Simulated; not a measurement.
# Ca2Ga4O10, r2SCAN: a self-consistent calculation at fixed positions

Program: an electronic-structure code (development build), plane waves with its own PAW datasets. The cell is a known structure type with other elements put in, at an estimated volume. It was generated, and needn't be a real material.

## Input

Lengths are in Å, energies in eV and positions fractional. Keys for the starting density, mixing and convergence are left out.

```yaml
crystal:
  lattice:
    - [-6.691666, 0.0, 0.0]
    - [-1.276193, -4.291236, 2.981171]
    - [-1.276193, 4.291236, 2.981171]
  atoms:
    - { symbol: Ca, position: [0.75, 0.82941, 0.67059] }
    - { symbol: Ca, position: [0.25, 0.17059, 0.32941] }
    - { symbol: Ga, position: [0.5, 0.5, 0.0] }
    - { symbol: Ga, position: [0.0, 0.5, 0.0] }
    - { symbol: Ga, position: [0.25, 0.81343, 0.68657] }
    - { symbol: Ga, position: [0.75, 0.18657, 0.31343] }
    - { symbol: O, position: [0.25, 0.441, 0.059] }
    - { symbol: O, position: [0.75, 0.559, 0.941] }
    - { symbol: O, position: [0.0858, 0.1299, 0.7655] }
    - { symbol: O, position: [0.4142, 0.7345, 0.3701] }
    - { symbol: O, position: [0.9142, 0.8701, 0.2345] }
    - { symbol: O, position: [0.5858, 0.2655, 0.6299] }
    - { symbol: O, position: [0.6042, 0.2031, 0.1031] }
    - { symbol: O, position: [0.8958, 0.3969, 0.2969] }
    - { symbol: O, position: [0.3958, 0.7969, 0.8969] }
    - { symbol: O, position: [0.1042, 0.6031, 0.7031] }
kpoints:
  mp_grid: { grid: [3, 4, 4], shift: [0.0, 0.0, 0.0] }
magnetization:
  spin_polarized: false
scf:
  occupations: { method: fermi_dirac }
  lower_state_search: "off"
hamiltonian:
  pseudopotentials: { kind: paw }
  xc: r2scan
basis:
  ecutwfc: 500
```

## Result

- Free energy: -24488.2105 eV per cell, -1530.5132 eV per atom (its zero depends on the PAW datasets)
- Energy extrapolated to zero smearing: -24487.9451 eV per cell
- Valence electrons: 132
- k-points at the start of the run: 17
- Spin: not polarised

Electrons near each atom are the smooth valence density's integral over a sphere (radii in Å: Ca 1.40, Ga 1.40, O 0.95). The spheres may overlap, only waves up to 11 Å⁻¹ are summed, and the values aren't ionic charges.

| Atom | Electrons |
|---|---|
| Ca 1 | 8.53 |
| Ca 2 | 8.53 |
| Ga 3 | 14.45 |
| Ga 4 | 14.45 |
| Ga 5 | 15.54 |
| Ga 6 | 15.54 |
| O 7 | 5.79 |
| O 8 | 5.79 |
| O 9 | 5.81 |
| O 10 | 5.81 |
| O 11 | 5.81 |
| O 12 | 5.81 |
| O 13 | 5.88 |
| O 14 | 5.88 |
| O 15 | 5.88 |
| O 16 | 5.88 |

Long-wave Fourier components of the smooth valence density, as its integral over the cell times exp(-iG·r), in electrons:

| h k l | d, Å | Re | Im |
|---|---|---|---|
| 0 0 1 | 4.897 | 15.3 | 0.00 |
| 0 1 0 | 4.897 | -15.3 | 0.00 |
| 1 0 1 | 4.629 | 12.4 | 0.00 |
| 1 1 0 | 4.629 | 12.4 | 0.00 |
| 0 1 -1 | 4.291 | -3.03 | 0.00 |
| 1 1 -1 | 3.519 | -10.3 | 0.00 |
| 1 -1 1 | 3.519 | 10.3 | 0.00 |
| 1 0 -1 | 3.341 | -15.6 | 0.00 |
| 1 -1 0 | 3.341 | -15.6 | 0.00 |
| 2 1 0 | 3.094 | -38.1 | 0.00 |
| 2 0 1 | 3.094 | 38.1 | 0.00 |
| 2 0 0 | 3.076 | -7.26 | 0.00 |
| 0 1 1 | 2.981 | -47.9 | 0.00 |
| 2 1 1 | 2.748 | 17.6 | 0.00 |

This state isn't known to be the ground state.
